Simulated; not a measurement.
# K2SnCl6, r2SCAN: a self-consistent calculation at fixed positions

Program: an electronic-structure code (development build), plane waves with its own PAW datasets. The cell is strained, with displaced atoms. It was generated, and needn't be a real material.

## Input

Lengths are in Å, energies in eV and positions fractional. Keys for the starting density, mixing and convergence are left out.

```yaml
crystal:
  lattice:
    - [-0.077566, 4.928583, 4.93601]
    - [4.843587, -0.02753, 4.885974]
    - [4.827429, 4.862389, -0.011372]
  atoms:
    - { symbol: K, position: [0.250429, 0.245365, 0.256558] }
    - { symbol: K, position: [0.738661, 0.755387, 0.754971] }
    - { symbol: Sn, position: [0.025878, 0.000714, 0.993576] }
    - { symbol: Cl, position: [0.756206, 0.258548, 0.233337] }
    - { symbol: Cl, position: [0.263836, 0.729413, 0.240989] }
    - { symbol: Cl, position: [0.250338, 0.749011, 0.74621] }
    - { symbol: Cl, position: [0.740399, 0.251807, 0.756361] }
    - { symbol: Cl, position: [0.234556, 0.254583, 0.752465] }
    - { symbol: Cl, position: [0.760218, 0.763246, 0.232806] }
kpoints:
  mp_grid: { grid: [3, 3, 3], shift: [0.5, 0.5, 0.5] }
magnetization:
  spin_polarized: false
scf:
  occupations: { method: fermi_dirac }
  lower_state_search: "off"
hamiltonian:
  pseudopotentials: { kind: paw }
  xc: r2scan
basis:
  ecutwfc: 500
```

## Result

- Free energy: -15639.7897 eV per cell, -1737.7544 eV per atom (its zero depends on the PAW datasets)
- Energy extrapolated to zero smearing: -15639.7897 eV per cell
- Valence electrons: 74
- k-points at the start of the run: 14
- Spin: not polarised

Electrons near each atom are the smooth valence density's integral over a sphere (radii in Å: K 1.40, Sn 1.40, Cl 1.28). The spheres may overlap, only waves up to 11 Å⁻¹ are summed, and the values aren't ionic charges.

| Atom | Electrons |
|---|---|
| K 1 | 7.79 |
| K 2 | 7.79 |
| Sn 3 | 12.32 |
| Cl 4 | 6.25 |
| Cl 5 | 6.26 |
| Cl 6 | 6.25 |
| Cl 7 | 6.23 |
| Cl 8 | 6.31 |
| Cl 9 | 6.24 |

Long-wave Fourier components of the smooth valence density, as the integral over the cell of the density times exp(-iG·r), in electrons:

| h k l | d, Å | Re | Im |
|---|---|---|---|
| 1 0 0 | 5.733 | 11.1 | -1.70 |
| 0 1 0 | 5.655 | 11.1 | -0.11 |
| 0 0 1 | 5.630 | 13.1 | 0.54 |
| 1 1 1 | 5.612 | 12.5 | -1.26 |
| 1 1 0 | 4.916 | 7.94 | -1.81 |
| 1 0 1 | 4.909 | 7.84 | -0.09 |
| 0 1 1 | 4.873 | 7.84 | 1.10 |
| 1 -1 0 | 3.492 | 11.6 | 0.17 |
| 2 1 1 | 3.487 | 11.4 | -2.81 |
| 1 0 -1 | 3.483 | 11.6 | -0.23 |
| 0 1 -1 | 3.460 | 11.7 | -0.32 |
| 1 2 1 | 3.440 | 11.5 | 0.12 |
| 1 1 2 | 3.426 | 11.7 | -2.03 |
| 2 0 1 | 2.984 | 9.85 | -2.18 |

This state isn't known to be the ground state.
